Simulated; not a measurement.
# PtCs2Br6, PBE: a self-consistent calculation at fixed positions

Program: an electronic-structure code (development build), plane waves with its own PAW datasets. The cell is a known structure type with other elements put in, then strained and with its atoms displaced. It was generated, and needn't be a real material.

## Input

Lengths are in Å, energies in eV and positions fractional. Keys for the starting density, mixing and convergence are left out.

```yaml
crystal:
  lattice:
    - [-0.029269, 5.337767, 5.550806]
    - [5.496429, -0.020631, 5.542168]
    - [5.303337, 5.136037, 0.172461]
  atoms:
    - { symbol: Pt, position: [0.016977, 0.049011, 0.965905] }
    - { symbol: Cs, position: [0.321012, 0.252149, 0.169475] }
    - { symbol: Cs, position: [0.742942, 0.751608, 0.775055] }
    - { symbol: Br, position: [0.751513, 0.230005, 0.236583] }
    - { symbol: Br, position: [0.251469, 0.723923, 0.26616] }
    - { symbol: Br, position: [0.246691, 0.783413, 0.74372] }
    - { symbol: Br, position: [0.814204, 0.211704, 0.739054] }
    - { symbol: Br, position: [0.206397, 0.270978, 0.779146] }
    - { symbol: Br, position: [0.817263, 0.750563, 0.177391] }
kpoints:
  mp_grid: { grid: [3, 3, 3], shift: [0.0, 0.5, 0.0] }
magnetization:
  spin_polarized: false
scf:
  occupations: { method: fermi_dirac, width: 0.038 }
  lower_state_search: "off"
hamiltonian:
  pseudopotentials: { kind: paw }
  xc: pbe
basis:
  ecutwfc: 420
```

## Result

- Free energy: -40571.3066 eV per cell, -4507.9230 eV per atom (its zero depends on the PAW datasets)
- Energy extrapolated to zero smearing: -40571.3066 eV per cell
- Valence electrons: 78
- k-points at the start of the run: 14
- Spin: not polarised

Electrons near each atom are the smooth valence density's integral over a sphere (radii in Å: Pt 1.40, Cs 1.40, Br 1.40). The spheres may overlap, only waves up to 11 Å⁻¹ are summed, and the values aren't ionic charges.

| Atom | Electrons |
|---|---|
| Pt 1 | 17.07 |
| Cs 2 | 6.70 |
| Cs 3 | 6.70 |
| Br 4 | 6.08 |
| Br 5 | 5.99 |
| Br 6 | 6.01 |
| Br 7 | 6.23 |
| Br 8 | 6.28 |
| Br 9 | 6.02 |

Long-wave Fourier components of the smooth valence density, as its integral over the cell times exp(-iG·r), in electrons:

| h k l | d, Å | Re | Im |
|---|---|---|---|
| 1 0 0 | 6.298 | 18.8 | -1.80 |
| 0 1 0 | 6.278 | 16.6 | -4.47 |
| 1 1 1 | 6.243 | 16.7 | -2.99 |
| 0 0 1 | 5.984 | 22.2 | 4.40 |
| 1 1 0 | 5.456 | 13.1 | -2.55 |
| 0 1 1 | 5.409 | 13.3 | -0.87 |
| 1 0 1 | 5.242 | 13.5 | 5.63 |
| 1 2 1 | 3.903 | 12.3 | -4.60 |
| 2 1 1 | 3.847 | 13.3 | -3.35 |
| 1 -1 0 | 3.847 | 13.1 | 3.71 |
| 1 0 -1 | 3.783 | 12.2 | -6.39 |
| 0 1 -1 | 3.716 | 11.3 | -8.84 |
| 1 1 2 | 3.687 | 11.9 | 1.81 |
| 2 2 1 | 3.323 | 10.5 | -6.26 |

This state isn't known to be the ground state.
